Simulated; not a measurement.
# As2Te4Sn, PBE0: a self-consistent calculation at fixed positions

Program: an electronic-structure code (development build), plane waves with its own PAW datasets. The cell is a known structure type with other elements put in, at an estimated volume. It was generated, and needn't be a real material.

## Input

Lengths are in Å, energies in eV and positions fractional. Keys for the starting density, mixing and convergence are left out.

```yaml
crystal:
  lattice:
    - [4.151539, 0.0, 0.0]
    - [-2.075769, 3.595338, 0.0]
    - [-2.075769, 1.198446, 13.388953]
  atoms:
    - { symbol: As, position: [0.432, 0.568, 0.296] }
    - { symbol: As, position: [0.568, 0.432, 0.704] }
    - { symbol: Te, position: [0.146, 0.854, 0.438] }
    - { symbol: Te, position: [0.854, 0.146, 0.562] }
    - { symbol: Sn, position: [0.0, 0.0, 0.0] }
    - { symbol: Te, position: [0.284, 0.716, 0.852] }
    - { symbol: Te, position: [0.716, 0.284, 0.148] }
kpoints:
  mp_grid: { grid: [3, 3, 1], shift: [0, 0, 0] }
magnetization:
  spin_polarized: false
scf:
  occupations: { method: fermi_dirac }
hamiltonian:
  pseudopotentials: { kind: paw }
  xc: pbe0
basis:
  ecutwfc: 420
```

## Result

The hybrid ran on the mesh above. Its free energy and density were then corrected to a 5×5×2 mesh, by adding the change that a PBE run showed between the two meshes.

- Free energy: -43674.5653 eV per cell, -6239.2236 eV per atom (its zero depends on the PAW datasets)
- Valence electrons: 108
- k-points at the start of the run: 4
- Spin: not polarised

Electrons near each atom are the smooth valence density's integral over a sphere (radii in Å: As 1.40, Te 1.40, Sn 1.40). The spheres may overlap, only waves up to 11 Å⁻¹ are summed, and the values aren't ionic charges.

| Atom | Electrons |
|---|---|
| As 1 | 13.60 |
| As 2 | 13.60 |
| Te 3 | 14.04 |
| Te 4 | 14.04 |
| Sn 5 | 12.04 |
| Te 6 | 14.02 |
| Te 7 | 14.02 |

Long-wave Fourier components of the smooth valence density, as its integral over the cell times exp(-iG·r), in electrons:

| h k l | d, Å | Re | Im |
|---|---|---|---|
| 0 0 1 | 13.389 | -4.93 | 0.00 |
| 0 0 2 | 6.694 | 1.37 | 0.00 |
| 0 0 3 | 4.463 | -3.35 | 0.00 |
| 1 0 0 | 3.581 | -2.37 | 0.00 |
| 1 -1 -1 | 3.581 | -2.35 | 0.00 |
| 0 1 0 | 3.581 | -2.37 | 0.00 |
| 1 0 -1 | 3.539 | -1.31 | 0.00 |
| 1 -1 0 | 3.539 | -1.31 | 0.00 |
| 0 1 1 | 3.539 | -1.31 | 0.00 |
| 1 0 1 | 3.385 | 1.73 | 0.00 |
| 1 -1 -2 | 3.385 | 1.72 | 0.00 |
| 0 1 -1 | 3.385 | 1.73 | 0.00 |
| 0 0 4 | 3.347 | 0.37 | 0.00 |
| 1 0 -2 | 3.282 | -0.24 | 0.00 |

This state isn't known to be the ground state.
